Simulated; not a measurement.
# Fe2F6, r2SCAN: a self-consistent calculation at fixed positions

Program: an electronic-structure code (development build), plane waves with its own PAW datasets. The cell is a known structure type with other elements put in, at an estimated volume. It was generated, and needn't be a real material.

## Input

Lengths are in Å, energies in eV and positions fractional. Keys for the starting density, mixing and convergence are left out.

```yaml
crystal:
  lattice:
    - [0.0, 3.87834958, 3.87834958]
    - [3.87834958, 0.0, 3.87834958]
    - [3.87834958, 3.87834958, 0.0]
  atoms:
    - { symbol: Fe, position: [0.0, 0.0, 0.0], spin: 5.0 }
    - { symbol: Fe, position: [0.5, 0.5, 0.5], spin: 5.0 }
    - { symbol: F, position: [0.75, 0.25, 0.25] }
    - { symbol: F, position: [0.25, 0.75, 0.75] }
    - { symbol: F, position: [0.25, 0.75, 0.25] }
    - { symbol: F, position: [0.75, 0.25, 0.75] }
    - { symbol: F, position: [0.25, 0.25, 0.75] }
    - { symbol: F, position: [0.75, 0.75, 0.25] }
kpoints:
  mp_grid: { grid: [4, 4, 4], shift: [0.0, 0.0, 0.0] }
magnetization:
  spin_polarized: true
scf:
  occupations: { method: fermi_dirac, width: 0.0102 }
hamiltonian:
  pseudopotentials: { kind: paw }
  xc: r2scan
basis:
  ecutwfc: 500
```

## Result

- Free energy: -13833.8081 eV per cell, -1729.2260 eV per atom (its zero depends on the PAW datasets)
- Energy extrapolated to zero smearing: -13833.8081 eV per cell
- Valence electrons: 74
- k-points at the start of the run: 36 (the crystal's symmetry wasn't imposed)
- Spin: collinear
- Total spin moment of the cell: about 0.0 μB

Electrons near each atom are the smooth valence density's integral over a sphere (radii in Å: Fe 1.40, F 0.96). The spheres may overlap, only waves up to 11 Å⁻¹ are summed, and the values aren't ionic charges. The spin moments are the program's own, from other spheres that don't overlap.

| Atom | Electrons | Spin moment, μB |
|---|---|---|
| Fe 1 | 15.84 | -4.00 |
| Fe 2 | 15.84 | 4.00 |
| F 3 | 6.76 | 0.00 |
| F 4 | 6.76 | 0.00 |
| F 5 | 6.76 | 0.00 |
| F 6 | 6.76 | 0.00 |
| F 7 | 6.76 | 0.00 |
| F 8 | 6.76 | 0.00 |

Long-wave Fourier components of the smooth valence density, as its integral over the cell times exp(-iG·r), in electrons:

| h k l | d, Å | Re | Im |
|---|---|---|---|
| 0 1 1 | 3.878 | 36.9 | 0.00 |
| 1 0 1 | 3.878 | 36.9 | 0.00 |
| 1 1 0 | 3.878 | 36.9 | 0.00 |
| 1 1 2 | 2.742 | 10.6 | 0.00 |
| 1 2 1 | 2.742 | 10.6 | 0.00 |
| 1 -1 0 | 2.742 | 10.6 | 0.00 |
| 2 1 1 | 2.742 | 10.6 | 0.00 |
| 0 1 -1 | 2.742 | 10.6 | 0.00 |
| 1 0 -1 | 2.742 | 10.6 | 0.00 |
| 0 0 2 | 2.239 | -8.45 | 0.00 |
| 0 2 0 | 2.239 | -8.45 | 0.00 |
| 2 0 0 | 2.239 | -8.45 | 0.00 |
| 2 2 2 | 2.239 | -8.45 | 0.00 |
| 0 2 2 | 1.939 | 39.5 | 0.00 |

This state isn't known to be the ground state.
